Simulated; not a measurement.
# CdEr, PBE: a self-consistent calculation at fixed positions

Program: an electronic-structure code (development build), plane waves with its own PAW datasets. The cell is a known structure type with other elements put in, then strained and with its atoms displaced. It was generated, and needn't be a real material.

## Input

Lengths are in Å, energies in eV and positions fractional. Keys for the starting density, mixing and convergence are left out.

```yaml
crystal:
  lattice:
    - [-0.026976, 2.853092, 2.897506]
    - [2.829951, 0.01866, 2.85187]
    - [2.877265, 2.85477, -0.028654]
  atoms:
    - { symbol: Cd, position: [0.013859, 0.993645, 0.977729] }
    - { symbol: Er, position: [0.495515, 0.522133, 0.507285] }
kpoints:
  mp_grid: { grid: [5, 6, 5], shift: [0.0, 0.0, 0.0] }
magnetization:
  spin_polarized: false
scf:
  occupations: { method: fermi_dirac }
  lower_state_search: "off"
hamiltonian:
  pseudopotentials: { kind: paw }
  xc: pbe
basis:
  ecutwfc: 420
```

## Result

- Free energy: -20339.8888 eV per cell, -10169.9444 eV per atom (its zero depends on the PAW datasets)
- Energy extrapolated to zero smearing: -20339.6053 eV per cell
- Valence electrons: 42
- k-points at the start of the run: 76
- Spin: not polarised

Electrons near each atom are the smooth valence density's integral over a sphere (radii in Å: Cd 1.40, Er 1.40). The spheres may overlap, only waves up to 11 Å⁻¹ are summed, and the values aren't ionic charges.

| Atom | Electrons |
|---|---|
| Cd 1 | 19.04 |
| Er 2 | 20.13 |

Long-wave Fourier components of the smooth valence density, as the integral over the cell of the density times exp(-iG·r), in electrons:

| h k l | d, Å | Re | Im |
|---|---|---|---|
| 0 0 1 | 3.340 | -1.26 | 2.73 |
| 1 0 0 | 3.337 | -1.18 | -1.70 |
| 1 1 1 | 3.296 | -1.00 | 3.74 |
| 0 1 0 | 3.267 | -1.00 | 2.70 |
| 1 1 0 | 2.888 | 27.1 | -2.18 |
| 0 1 1 | 2.866 | 26.6 | -0.25 |
| 1 0 1 | 2.845 | 26.9 | 0.44 |
| 1 0 -1 | 2.061 | 19.9 | -1.35 |
| 2 1 1 | 2.033 | 19.8 | -1.30 |
| 1 1 2 | 2.026 | 19.3 | 0.04 |
| 0 1 -1 | 2.021 | 19.7 | -1.90 |
| 1 -1 0 | 2.012 | 19.4 | 0.56 |
| 1 2 1 | 2.009 | 19.1 | -1.81 |
| 2 1 0 | 1.752 | -1.11 | -0.32 |

This state isn't known to be the ground state. Spin polarisation was switched off, and a magnetic state may lie much lower.
